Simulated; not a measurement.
# CuF2, PBEsol: a self-consistent calculation at fixed positions

Program: an electronic-structure code (development build), plane waves with its own PAW datasets. The system is an isolated atom, molecule or cluster in a periodic box.

## Input

Lengths are in Å, energies in eV and positions fractional. Keys for the starting density, mixing and convergence are left out.

```yaml
crystal:
  lattice:
    - [11.126375, 0.0, 0.0]
    - [0.0, 11.126375, 0.0]
    - [0.0, 0.0, 11.126375]
  atoms:
    - { symbol: Cu, position: [0.5, 0.5, 0.5] }
    - { symbol: F, position: [0.631200658, 0.5, 0.591017901] }
    - { symbol: F, position: [0.368799342, 0.5, 0.591017901] }
kpoints:
  mp_grid: { grid: [1, 1, 1], shift: [0.0, 0.0, 0.0] }
magnetization:
  spin_polarized: false
scf:
  occupations: { method: fermi_dirac, width: 0.036 }
  lower_state_search: "off"
hamiltonian:
  pseudopotentials: { kind: paw }
  xc: pbesol
basis:
  ecutwfc: 420
```

## Result

- Free energy: -8185.3891 eV per cell, -2728.4630 eV per atom (its zero depends on the PAW datasets)
- Energy extrapolated to zero smearing: -8185.3641 eV per cell
- Valence electrons: 33
- k-points at the start of the run: 1
- Spin: not polarised

Electrons near each atom are the smooth valence density's integral over a sphere (radii in Å: Cu 1.40, F 0.96). The spheres may overlap, only waves up to 11 Å⁻¹ are summed, and the values aren't ionic charges.

| Atom | Electrons |
|---|---|
| Cu 1 | 18.85 |
| F 2 | 6.61 |
| F 3 | 6.61 |

Long-wave Fourier components of the smooth valence density, as its integral over the cell times exp(-iG·r), in electrons:

| h k l | d, Å | Re | Im |
|---|---|---|---|
| 0 0 1 | 11.126 | -30.0 | 7.81 |
| 0 1 0 | 11.126 | -32.3 | 0.00 |
| 1 0 0 | 11.126 | -27.7 | 0.00 |
| 0 1 1 | 7.867 | 29.4 | -7.62 |
| 0 1 -1 | 7.867 | 29.4 | 7.62 |
| 1 0 1 | 7.867 | 25.6 | -5.20 |
| 1 0 -1 | 7.867 | 25.6 | 5.20 |
| 1 1 0 | 7.867 | 27.1 | 0.00 |
| 1 -1 0 | 7.867 | 27.1 | 0.00 |
| 1 1 1 | 6.424 | -25.1 | 5.08 |
| 1 1 -1 | 6.424 | -25.1 | -5.08 |
| 1 -1 1 | 6.424 | -25.1 | 5.08 |
| 1 -1 -1 | 6.424 | -25.1 | -5.08 |
| 0 0 2 | 5.563 | 22.6 | -12.3 |

This state isn't known to be the ground state.
